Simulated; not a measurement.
# C4Co4Pt2, PBE: a self-consistent calculation at fixed positions

Program: an electronic-structure code (development build), plane waves with its own PAW datasets. The cell is disordered. It was generated, and needn't be a real material.

## Input

Lengths are in Å, energies in eV and positions fractional. Keys for the starting density, mixing and convergence are left out.

```yaml
crystal:
  lattice:
    - [5.676438, 0.335788, -0.946803]
    - [-0.632533, 5.072208, 1.595335]
    - [-0.317818, 0.149736, 4.531195]
  atoms:
    - { symbol: C, position: [0.57904, 0.439305, 0.402498] }
    - { symbol: C, position: [0.427919, 0.689713, 0.004572] }
    - { symbol: C, position: [0.403091, 0.690387, 0.581342] }
    - { symbol: C, position: [0.908753, 0.438392, 0.596962] }
    - { symbol: Co, position: [0.244589, 0.294292, 0.941376] }
    - { symbol: Co, position: [0.116606, 0.571359, 0.228513] }
    - { symbol: Co, position: [0.857705, 0.024316, 0.869222] }
    - { symbol: Co, position: [0.328908, 0.097263, 0.545606] }
    - { symbol: Pt, position: [0.694664, 0.426539, 0.959618] }
    - { symbol: Pt, position: [0.747337, 0.841635, 0.408342] }
kpoints:
  mp_grid: { grid: [3, 4, 4], shift: [0.0, 0.0, 0.5] }
magnetization:
  spin_polarized: false
scf:
  occupations: { method: fermi_dirac }
  lower_state_search: "off"
hamiltonian:
  pseudopotentials: { kind: paw }
  xc: pbe
basis:
  ecutwfc: 420
```

## Result

- Free energy: -46538.3566 eV per cell, -4653.8357 eV per atom (its zero depends on the PAW datasets)
- Energy extrapolated to zero smearing: -46538.1058 eV per cell
- Valence electrons: 120
- k-points at the start of the run: 24
- Spin: not polarised

Electrons near each atom are the smooth valence density's integral over a sphere (radii in Å: C 1.06, Co 1.39, Pt 1.40). The spheres may overlap, only waves up to 11 Å⁻¹ are summed, and the values aren't ionic charges.

| Atom | Electrons |
|---|---|
| C 1 | 3.51 |
| C 2 | 3.47 |
| C 3 | 3.47 |
| C 4 | 3.54 |
| Co 5 | 16.53 |
| Co 6 | 16.52 |
| Co 7 | 16.52 |
| Co 8 | 16.32 |
| Pt 9 | 17.08 |
| Pt 10 | 16.99 |

Long-wave Fourier components of the smooth valence density, as its integral over the cell times exp(-iG·r), in electrons:

| h k l | d, Å | Re | Im |
|---|---|---|---|
| 1 0 0 | 5.606 | 2.99 | 2.53 |
| 0 1 0 | 5.039 | -3.95 | -9.52 |
| 0 0 1 | 4.187 | 8.67 | 2.81 |
| 0 1 1 | 3.895 | 0.89 | -1.11 |
| 1 -1 0 | 3.815 | 15.8 | 3.63 |
| 1 0 -1 | 3.747 | 13.6 | 8.52 |
| 1 1 0 | 3.683 | -16.9 | 11.4 |
| 1 -1 -1 | 3.590 | 2.21 | -4.30 |
| 1 0 1 | 3.064 | 4.97 | -0.99 |
| 1 1 1 | 2.913 | 31.0 | 14.3 |
| 0 1 -1 | 2.807 | -33.9 | -30.2 |
| 2 0 0 | 2.803 | -33.9 | 6.02 |
| 1 1 -1 | 2.639 | 6.58 | -3.83 |
| 2 0 -1 | 2.590 | 17.1 | -4.03 |

This state isn't known to be the ground state.
